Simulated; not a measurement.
# Gd3Ni3Cd3, PBE: a self-consistent calculation at fixed positions

Program: an electronic-structure code (development build), plane waves with its own PAW datasets. The cell is a known structure type with other elements put in, then strained and with its atoms displaced. It was generated, and needn't be a real material.

## Input

Lengths are in Å, energies in eV and positions fractional. Keys for the starting density, mixing and convergence are left out.

```yaml
crystal:
  lattice:
    - [3.623261, 6.342615, -0.045373]
    - [-3.630606, 6.346856, 0.022802]
    - [-0.035228, -0.006734, 3.634513]
  atoms:
    - { symbol: Gd, position: [0.587523, 0.417714, 0.009307] }
    - { symbol: Gd, position: [0.406136, 0.005272, 0.996672] }
    - { symbol: Gd, position: [0.993404, 0.594765, 0.00197] }
    - { symbol: Ni, position: [0.002135, 0.00024, 0.995319] }
    - { symbol: Ni, position: [0.665106, 0.661882, 0.503652] }
    - { symbol: Ni, position: [0.327007, 0.332873, 0.50428] }
    - { symbol: Cd, position: [0.258133, 0.735381, 0.507472] }
    - { symbol: Cd, position: [0.753775, 0.996083, 0.485321] }
    - { symbol: Cd, position: [0.001846, 0.250475, 0.495562] }
kpoints:
  mp_grid: { grid: [3, 3, 5], shift: [0.5, 0.0, 0.5] }
magnetization:
  spin_polarized: false
scf:
  occupations: { method: fermi_dirac }
  lower_state_search: "off"
hamiltonian:
  pseudopotentials: { kind: paw }
  xc: pbe
basis:
  ecutwfc: 420
```

## Result

- Free energy: -70260.6899 eV per cell, -7806.7433 eV per atom (its zero depends on the PAW datasets)
- Energy extrapolated to zero smearing: -70259.4409 eV per cell
- Valence electrons: 168
- k-points at the start of the run: 23
- Spin: not polarised

Electrons near each atom are the smooth valence density's integral over a sphere (radii in Å: Gd 1.40, Ni 1.38, Cd 1.40). The spheres may overlap, only waves up to 11 Å⁻¹ are summed, and the values aren't ionic charges.

| Atom | Electrons |
|---|---|
| Gd 1 | 15.96 |
| Gd 2 | 15.94 |
| Gd 3 | 15.95 |
| Ni 4 | 17.71 |
| Ni 5 | 17.66 |
| Ni 6 | 17.64 |
| Cd 7 | 19.02 |
| Cd 8 | 18.98 |
| Cd 9 | 19.03 |

Long-wave Fourier components of the smooth valence density, as its integral over the cell times exp(-iG·r), in electrons:

| h k l | d, Å | Re | Im |
|---|---|---|---|
| 1 1 0 | 6.345 | 6.85 | -0.76 |
| 0 1 0 | 6.300 | 5.09 | 0.58 |
| 1 0 0 | 6.294 | 7.36 | -0.70 |
| 1 2 0 | 3.656 | 10.5 | 8.94 |
| 2 1 0 | 3.652 | 12.9 | -4.53 |
| 0 0 1 | 3.634 | -23.4 | -0.54 |
| 1 -1 0 | 3.626 | 16.5 | 7.40 |
| 1 0 -1 | 3.172 | 4.11 | 0.58 |
| 2 2 0 | 3.172 | 6.91 | -0.76 |
| 0 1 1 | 3.168 | 6.94 | -0.07 |
| 1 1 -1 | 3.158 | 5.62 | -0.53 |
| 0 2 0 | 3.150 | 7.62 | -3.75 |
| 1 1 1 | 3.148 | 7.66 | -0.52 |
| 2 0 0 | 3.147 | 5.57 | 1.93 |

This state isn't known to be the ground state.
